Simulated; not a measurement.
# O4V, r2SCAN: a self-consistent calculation at fixed positions

Program: an electronic-structure code (development build), plane waves with its own PAW datasets. The system is an isolated atom, molecule or cluster in a periodic box.

## Input

Lengths are in Å, energies in eV and positions fractional. Keys for the starting density, mixing and convergence are left out.

```yaml
crystal:
  lattice:
    - [12.782817, 0.0, 0.0]
    - [0.0, 12.782817, 0.0]
    - [0.0, 0.0, 12.782817]
  atoms:
    - { symbol: O, position: [0.5, 0.394025913, 0.425897819] }
    - { symbol: O, position: [0.394025913, 0.5, 0.574102181] }
    - { symbol: V, position: [0.5, 0.5, 0.5] }
    - { symbol: O, position: [0.5, 0.605974087, 0.425897819] }
    - { symbol: O, position: [0.605974087, 0.5, 0.574102181] }
kpoints:
  mp_grid: { grid: [1, 1, 1], shift: [0.0, 0.0, 0.0] }
magnetization:
  spin_polarized: false
scf:
  occupations: { method: gaussian, width: 0.0794 }
  lower_state_search: "off"
hamiltonian:
  pseudopotentials: { kind: paw }
  xc: r2scan
basis:
  ecutwfc: 500
```

## Result

- Free energy: -5182.3940 eV per cell, -1036.4788 eV per atom (its zero depends on the PAW datasets)
- Energy extrapolated to zero smearing: -5182.3269 eV per cell
- Valence electrons: 37
- k-points at the start of the run: 1
- Spin: not polarised

Electrons near each atom are the smooth valence density's integral over a sphere (radii in Å: O 0.95, V 1.40). The spheres may overlap, only waves up to 11 Å⁻¹ are summed, and the values aren't ionic charges.

| Atom | Electrons |
|---|---|
| O 1 | 5.52 |
| O 2 | 5.52 |
| V 3 | 15.71 |
| O 4 | 5.52 |
| O 5 | 5.52 |

Long-wave Fourier components of the smooth valence density, as its integral over the cell times exp(-iG·r), in electrons:

| h k l | d, Å | Re | Im |
|---|---|---|---|
| 0 0 1 | 12.783 | -33.6 | 0.00 |
| 0 1 0 | 12.783 | -33.6 | 0.00 |
| 1 0 0 | 12.783 | -33.6 | 0.00 |
| 0 1 1 | 9.039 | 30.6 | -1.16 |
| 0 1 -1 | 9.039 | 30.6 | 1.16 |
| 1 0 1 | 9.039 | 30.6 | 1.16 |
| 1 0 -1 | 9.039 | 30.6 | -1.16 |
| 1 1 0 | 9.039 | 30.3 | 0.00 |
| 1 -1 0 | 9.039 | 30.3 | 0.00 |
| 1 1 1 | 7.380 | -27.7 | 0.00 |
| 1 1 -1 | 7.380 | -27.7 | 0.00 |
| 1 -1 1 | 7.380 | -27.7 | 0.00 |
| 1 -1 -1 | 7.380 | -27.7 | 0.00 |
| 0 0 2 | 6.391 | 24.6 | 0.00 |

This state isn't known to be the ground state.
